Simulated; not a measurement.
# MgSe, PBE: a self-consistent calculation at fixed positions

Program: an electronic-structure code (development build), plane waves with its own PAW datasets. The cell is a slab in vacuum. It was generated, and needn't be a real material.

## Input

Lengths are in Å, energies in eV and positions fractional. Keys for the starting density, mixing and convergence are left out.

```yaml
crystal:
  lattice:
    - [3.80627, 0.0, 0.0]
    - [1.889122, 3.392142, 0.0]
    - [0.0, 0.0, 18.71557744]
  atoms:
    - { symbol: Mg, position: [0.01484, 0.096064, 0.45416713] }
    - { symbol: Se, position: [0.748994, 0.719803, 0.54583288] }
kpoints:
  mp_grid: { grid: [5, 5, 1], shift: [0.5, 0.0, 0.0] }
magnetization:
  spin_polarized: false
scf:
  occupations: { method: methfessel_paxton, width: 0.073 }
  lower_state_search: "off"
hamiltonian:
  pseudopotentials: { kind: paw }
  xc: pbe
efield:
  axis: 3
  dipole_correction: true
basis:
  ecutwfc: 420
```

## Result

- Free energy: -7392.8368 eV per cell, -3696.4184 eV per atom (its zero depends on the PAW datasets)
- Energy extrapolated to zero smearing: -7392.8372 eV per cell
- Valence electrons: 26
- k-points at the start of the run: 13
- Spin: not polarised

Electrons near each atom are the smooth valence density's integral over a sphere (radii in Å: Mg 1.40, Se 1.40). The spheres may overlap, only waves up to 11 Å⁻¹ are summed, and the values aren't ionic charges.

| Atom | Electrons |
|---|---|
| Mg 1 | 8.70 |
| Se 2 | 14.78 |

Long-wave Fourier components of the smooth valence density, as its integral over the cell times exp(-iG·r), in electrons:

| h k l | d, Å | Re | Im |
|---|---|---|---|
| 0 0 1 | 18.716 | -24.6 | 1.75 |
| 0 0 2 | 9.358 | 20.8 | -3.28 |
| 0 0 3 | 6.239 | -15.3 | 4.35 |
| 0 0 4 | 4.679 | 9.08 | -4.77 |
| 0 0 5 | 3.743 | -2.91 | 4.55 |
| 0 1 0 | 3.392 | 3.84 | 7.30 |
| 0 1 1 | 3.338 | -8.01 | -9.22 |
| 0 1 -1 | 3.338 | 0.66 | -4.63 |
| 1 0 0 | 3.325 | 7.20 | 10.9 |
| 1 1 0 | 3.314 | -5.75 | -6.92 |
| 1 0 1 | 3.274 | -10.3 | -12.4 |
| 1 0 -1 | 3.274 | -3.48 | -8.30 |
| 1 1 1 | 3.263 | 4.76 | 1.90 |
| 1 1 -1 | 3.263 | 6.13 | 11.3 |

This state isn't known to be the ground state.
